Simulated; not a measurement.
# In8Ce2Ni2, a composed functional: a self-consistent calculation at fixed positions

Program: an electronic-structure code (development build), plane waves with its own PAW datasets. The cell is a known structure type with other elements put in, at an estimated volume. It was generated, and needn't be a real material.

## Input

Lengths are in Å, energies in eV and positions fractional. Keys for the starting density, mixing and convergence are left out.

```yaml
crystal:
  lattice:
    - [4.700959, 0.0, 0.0]
    - [2.350479, -8.997308, 0.0]
    - [0.0, 0.0, -7.538331]
  atoms:
    - { symbol: In, position: [0.314, 0.372, 0.946] }
    - { symbol: In, position: [0.686, 0.628, 0.446] }
    - { symbol: In, position: [0.686, 0.628, 0.054] }
    - { symbol: In, position: [0.314, 0.372, 0.554] }
    - { symbol: Ce, position: [0.121, 0.758, 0.75] }
    - { symbol: Ce, position: [0.879, 0.242, 0.25] }
    - { symbol: In, position: [0.5, 0.0, 0.0] }
    - { symbol: In, position: [0.5, 0.0, 0.5] }
    - { symbol: In, position: [0.943, 0.114, 0.75] }
    - { symbol: In, position: [0.057, 0.886, 0.25] }
    - { symbol: Ni, position: [0.772, 0.456, 0.75] }
    - { symbol: Ni, position: [0.228, 0.544, 0.25] }
kpoints:
  mp_grid: { grid: [4, 2, 3], shift: [0.5, 0.0, 0.0] }
magnetization:
  spin_polarized: false
scf:
  occupations: { method: fermi_dirac, width: 0.0153 }
  lower_state_search: "off"
hamiltonian:
  pseudopotentials: { kind: paw }
  xc: { exchange: rpbe, correlation: lyp }
basis:
  ecutwfc: 420
```

## Result

- Free energy: -69673.6802 eV per cell, -5806.1400 eV per atom (its zero depends on the PAW datasets)
- Energy extrapolated to zero smearing: -69673.6703 eV per cell
- Valence electrons: 164
- k-points at the start of the run: 8
- Spin: not polarised

Electrons near each atom are the smooth valence density's integral over a sphere (radii in Å: In 1.40, Ce 1.40, Ni 1.38). The spheres may overlap, only waves up to 11 Å⁻¹ are summed, and the values aren't ionic charges.

| Atom | Electrons |
|---|---|
| In 1 | 11.45 |
| In 2 | 11.45 |
| In 3 | 11.45 |
| In 4 | 11.45 |
| Ce 5 | 9.26 |
| Ce 6 | 9.26 |
| In 7 | 11.40 |
| In 8 | 11.40 |
| In 9 | 11.43 |
| In 10 | 11.43 |
| Ni 11 | 17.33 |
| Ni 12 | 17.33 |

Long-wave Fourier components of the smooth valence density, as its integral over the cell times exp(-iG·r), in electrons:

| h k l | d, Å | Re | Im |
|---|---|---|---|
| 0 1 0 | 8.997 | -23.6 | 0.00 |
| 0 1 1 | 5.778 | 16.2 | 0.00 |
| 0 1 -1 | 5.778 | -16.2 | 0.00 |
| 1 0 0 | 4.548 | -1.64 | 0.00 |
| 1 1 0 | 4.548 | -1.64 | 0.00 |
| 0 2 0 | 4.499 | 33.2 | 0.00 |
| 1 0 1 | 3.894 | -16.4 | 0.00 |
| 1 0 -1 | 3.894 | 16.4 | 0.00 |
| 1 1 1 | 3.894 | 16.4 | 0.00 |
| 1 1 -1 | 3.894 | -16.4 | 0.00 |
| 0 2 1 | 3.863 | -11.3 | 0.00 |
| 0 2 -1 | 3.863 | 11.3 | 0.00 |
| 0 0 2 | 3.769 | -14.5 | 0.00 |
| 1 -1 0 | 3.700 | 4.10 | 0.00 |

This state isn't known to be the ground state.
